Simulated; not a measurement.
# Si4Ce2Co4, r2SCAN: a self-consistent calculation at fixed positions

Program: an electronic-structure code (development build), plane waves with its own PAW datasets. The cell matches entry 1540263 of the Crystallography Open Database, at 0.983 times its volume per atom.

## Input

Lengths are in Å, energies in eV and positions fractional. Keys for the starting density, mixing and convergence are left out.

```yaml
crystal:
  lattice:
    - [-1.96857625, 1.96857625, 4.86178679]
    - [1.96857625, -1.96857625, 4.86178679]
    - [3.9371525, 3.9371525, -9.72357359]
  atoms:
    - { symbol: Si, position: [0.377, 0.377, 0.0], spin: 0.0 }
    - { symbol: Si, position: [0.377, 0.377, 0.5], spin: 0.0 }
    - { symbol: Si, position: [0.623, 0.623, 0.0], spin: 0.0 }
    - { symbol: Si, position: [0.623, 0.623, 0.5], spin: 0.0 }
    - { symbol: Ce, position: [0.0, 0.0, 0.0], spin: 1.0 }
    - { symbol: Ce, position: [0.0, 0.0, 0.5], spin: 1.0 }
    - { symbol: Co, position: [0.75, 0.25, 0.25], spin: 3.0 }
    - { symbol: Co, position: [0.75, 0.25, 0.75], spin: 3.0 }
    - { symbol: Co, position: [0.25, 0.75, 0.25], spin: 3.0 }
    - { symbol: Co, position: [0.25, 0.75, 0.75], spin: 3.0 }
kpoints:
  mp_grid: { grid: [5, 5, 3], shift: [0.0, 0.0, 0.5] }
magnetization:
  spin_polarized: true
scf:
  occupations: { method: cold, width: 0.0414 }
hamiltonian:
  pseudopotentials: { kind: paw }
  xc: r2scan
basis:
  ecutwfc: 500
```

## Result

- Free energy: -36268.5132 eV per cell, -3626.8513 eV per atom (its zero depends on the PAW datasets)
- Energy extrapolated to zero smearing: -36268.5137 eV per cell
- Valence electrons: 108
- k-points at the start of the run: 24
- Spin: collinear
- Total spin moment of the cell: about 0.0 μB

Electrons near each atom are the smooth valence density's integral over a sphere (radii in Å: Si 1.40, Ce 1.40, Co 1.39). The spheres may overlap, only waves up to 11 Å⁻¹ are summed, and the values aren't ionic charges. The spin moments are the program's own, from other spheres that don't overlap.

| Atom | Electrons | Spin moment, μB |
|---|---|---|
| Si 1 | 3.83 | -0.01 |
| Si 2 | 3.83 | -0.01 |
| Si 3 | 3.83 | -0.01 |
| Si 4 | 3.83 | -0.01 |
| Ce 5 | 9.41 | -0.51 |
| Ce 6 | 9.41 | -0.51 |
| Co 7 | 17.02 | 0.34 |
| Co 8 | 17.02 | 0.34 |
| Co 9 | 17.02 | 0.34 |
| Co 10 | 17.02 | 0.34 |

Long-wave Fourier components of the smooth valence density, as its integral over the cell times exp(-iG·r), in electrons:

| h k l | d, Å | Re | Im |
|---|---|---|---|
| 1 1 -2 | 4.862 | -43.8 | 0.00 |
| 0 1 -2 | 3.649 | 7.22 | 0.00 |
| 0 1 0 | 3.649 | 7.22 | 0.00 |
| 1 0 0 | 3.649 | 7.22 | 0.00 |
| 1 0 -2 | 3.649 | 7.22 | 0.00 |
| 0 0 2 | 2.784 | -37.4 | 0.00 |
| 1 -1 0 | 2.784 | -37.4 | 0.00 |
| 1 2 -4 | 2.502 | 7.66 | 0.00 |
| 1 2 -2 | 2.502 | 7.66 | 0.00 |
| 2 1 -2 | 2.502 | 7.66 | 0.00 |
| 2 1 -4 | 2.502 | 7.66 | 0.00 |
| 2 2 -4 | 2.431 | 47.9 | 0.00 |
| 0 2 -2 | 2.416 | 49.9 | 0.00 |
| 1 1 0 | 2.416 | 49.9 | 0.00 |

A later search on this cell and these settings reached a state 3.3 meV per atom lower, so the state above isn't the ground state. An open f shell has many self-consistent states, and a run often ends in a higher one.
